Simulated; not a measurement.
# B4Y2Ir6, r2SCAN: a self-consistent calculation at fixed positions

Program: an electronic-structure code (development build), plane waves with its own PAW datasets. The cell is a slab in vacuum. It was generated, and needn't be a real material.

## Input

Lengths are in Å, energies in eV and positions fractional. Keys for the starting density, mixing and convergence are left out.

```yaml
crystal:
  lattice:
    - [5.429536, 0.0, 0.0]
    - [-2.712409, 4.69333, 0.0]
    - [0.0, 0.0, 21.80903607]
  atoms:
    - { symbol: B, position: [0.337154, 0.61834, 0.45890112] }
    - { symbol: B, position: [0.399876, 0.730695, 0.60805206] }
    - { symbol: B, position: [0.641715, 0.327821, 0.45721191] }
    - { symbol: B, position: [0.680157, 0.375931, 0.61025329] }
    - { symbol: "Y", position: [0.987188, 0.010819, 0.46261246] }
    - { symbol: "Y", position: [0.038871, 0.057463, 0.60698357] }
    - { symbol: Ir, position: [0.508446, 0.993252, 0.39276965] }
    - { symbol: Ir, position: [0.511634, 0.048005, 0.53768286] }
    - { symbol: Ir, position: [0.035602, 0.550395, 0.392488] }
    - { symbol: Ir, position: [0.011285, 0.556298, 0.5378189] }
    - { symbol: Ir, position: [0.523347, 0.536716, 0.38974671] }
    - { symbol: Ir, position: [0.538436, 0.505724, 0.52658986] }
kpoints:
  mp_grid: { grid: [4, 4, 1], shift: [0.0, 0.0, 0.0] }
magnetization:
  spin_polarized: false
scf:
  occupations: { method: fermi_dirac, width: 0.034 }
  lower_state_search: "off"
hamiltonian:
  pseudopotentials: { kind: paw }
  xc: r2scan
efield:
  axis: 3
  dipole_correction: true
basis:
  ecutwfc: 500
```

## Result

- Free energy: -80035.4799 eV per cell, -6669.6233 eV per atom (its zero depends on the PAW datasets)
- Energy extrapolated to zero smearing: -80035.4584 eV per cell
- Valence electrons: 136
- k-points at the start of the run: 10
- Spin: not polarised

Electrons near each atom are the smooth valence density's integral over a sphere (radii in Å: B 1.15, Y 1.40, Ir 1.40). The spheres may overlap, only waves up to 11 Å⁻¹ are summed, and the values aren't ionic charges.

| Atom | Electrons |
|---|---|
| B 1 | 3.34 |
| B 2 | 2.45 |
| B 3 | 3.31 |
| B 4 | 2.60 |
| Y 5 | 8.89 |
| Y 6 | 8.72 |
| Ir 7 | 16.16 |
| Ir 8 | 16.41 |
| Ir 9 | 16.13 |
| Ir 10 | 16.25 |
| Ir 11 | 16.26 |
| Ir 12 | 16.65 |

Long-wave Fourier components of the smooth valence density, as its integral over the cell times exp(-iG·r), in electrons:

| h k l | d, Å | Re | Im |
|---|---|---|---|
| 0 0 1 | 21.809 | -118 | -14.7 |
| 0 0 2 | 10.905 | 71.9 | 19.5 |
| 0 0 3 | 7.270 | -20.3 | -10.3 |
| 0 0 4 | 5.452 | -15.8 | -9.30 |
| 1 0 0 | 4.701 | -16.9 | 2.30 |
| 1 -1 0 | 4.699 | -14.2 | -6.44 |
| 0 1 0 | 4.693 | -15.4 | 5.98 |
| 1 0 1 | 4.595 | 14.5 | 5.51 |
| 1 0 -1 | 4.595 | 14.5 | -10.4 |
| 1 -1 1 | 4.593 | 14.8 | 12.7 |
| 1 -1 -1 | 4.593 | 9.44 | 0.46 |
| 0 1 1 | 4.588 | 19.0 | 2.95 |
| 0 1 -1 | 4.588 | 7.76 | -12.2 |
| 0 0 5 | 4.362 | 26.6 | 30.4 |

This state isn't known to be the ground state.
